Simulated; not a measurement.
# Li4Co2Sn2S8, r2SCAN: a self-consistent calculation at fixed positions

Program: an electronic-structure code (development build), plane waves with its own PAW datasets. The cell matches entry 4342512 of the Crystallography Open Database, at 0.987 times its volume per atom.

## Input

Lengths are in Å, energies in eV and positions fractional. Keys for the starting density, mixing and convergence are left out.

```yaml
crystal:
  lattice:
    - [6.31596818, 0.0, 0.0]
    - [0.0, 6.68955742, 0.0]
    - [0.00165287, 0.0, 7.90631129]
  atoms:
    - { symbol: Li, position: [0.296, 0.1626, 0.447] }
    - { symbol: Li, position: [0.796, 0.8374, 0.947] }
    - { symbol: Li, position: [0.308, 0.66, 0.207] }
    - { symbol: Li, position: [0.808, 0.34, 0.707] }
    - { symbol: Co, position: [0.7995, 0.32729, 0.2065] }
    - { symbol: Co, position: [0.2995, 0.67271, 0.7065] }
    - { symbol: Sn, position: [0.29901, 0.17253, 0.95221] }
    - { symbol: Sn, position: [0.79901, 0.82747, 0.45221] }
    - { symbol: S, position: [0.4287, 0.3297, 0.1985] }
    - { symbol: S, position: [0.9287, 0.6703, 0.6985] }
    - { symbol: S, position: [0.9231, 0.183, 0.9564] }
    - { symbol: S, position: [0.4231, 0.817, 0.4564] }
    - { symbol: S, position: [0.4177, 0.837, 0.9502] }
    - { symbol: S, position: [0.9177, 0.163, 0.4502] }
    - { symbol: S, position: [0.424, 0.342, 0.7082] }
    - { symbol: S, position: [0.924, 0.658, 0.2082] }
kpoints:
  mp_grid: { grid: [3, 3, 3], shift: [0.5, 0.5, 0.5] }
magnetization:
  spin_polarized: false
scf:
  occupations: { method: fermi_dirac }
  lower_state_search: "off"
hamiltonian:
  pseudopotentials: { kind: paw }
  xc: r2scan
basis:
  ecutwfc: 500
```

## Result

- Free energy: -30417.8363 eV per cell, -1901.1148 eV per atom (its zero depends on the PAW datasets)
- Energy extrapolated to zero smearing: -30417.4855 eV per cell
- Valence electrons: 122
- k-points at the start of the run: 10
- Spin: not polarised

Electrons near each atom are the smooth valence density's integral over a sphere (radii in Å: Li 1.40, Co 1.39, Sn 1.40, S 1.32). The spheres may overlap, only waves up to 11 Å⁻¹ are summed, and the values aren't ionic charges.

| Atom | Electrons |
|---|---|
| Li 1 | 2.83 |
| Li 2 | 2.83 |
| Li 3 | 2.96 |
| Li 4 | 2.96 |
| Co 5 | 16.44 |
| Co 6 | 16.44 |
| Sn 7 | 12.44 |
| Sn 8 | 12.44 |
| S 9 | 5.43 |
| S 10 | 5.43 |
| S 11 | 5.42 |
| S 12 | 5.42 |
| S 13 | 5.41 |
| S 14 | 5.41 |
| S 15 | 5.39 |
| S 16 | 5.39 |

Long-wave Fourier components of the smooth valence density, as its integral over the cell times exp(-iG·r), in electrons:

| h k l | d, Å | Re | Im |
|---|---|---|---|
| 0 1 0 | 6.690 | -4.48 | 0.00 |
| 0 1 1 | 5.107 | -17.6 | -22.2 |
| 0 1 -1 | 5.107 | 17.6 | -22.2 |
| 1 0 1 | 4.935 | 25.0 | -18.5 |
| 1 0 -1 | 4.934 | -31.7 | -0.53 |
| 1 1 0 | 4.593 | 7.44 | -2.69 |
| 1 -1 0 | 4.593 | -7.44 | 2.69 |
| 1 1 1 | 3.971 | -11.6 | -7.03 |
| 1 -1 1 | 3.971 | -11.6 | -7.03 |
| 1 1 -1 | 3.971 | 4.82 | -12.2 |
| 1 -1 -1 | 3.971 | 4.82 | -12.2 |
| 0 0 2 | 3.953 | -8.23 | -3.12 |
| 0 1 2 | 3.403 | 31.4 | 20.5 |
| 0 1 -2 | 3.403 | 31.4 | -20.5 |

This state isn't known to be the ground state.
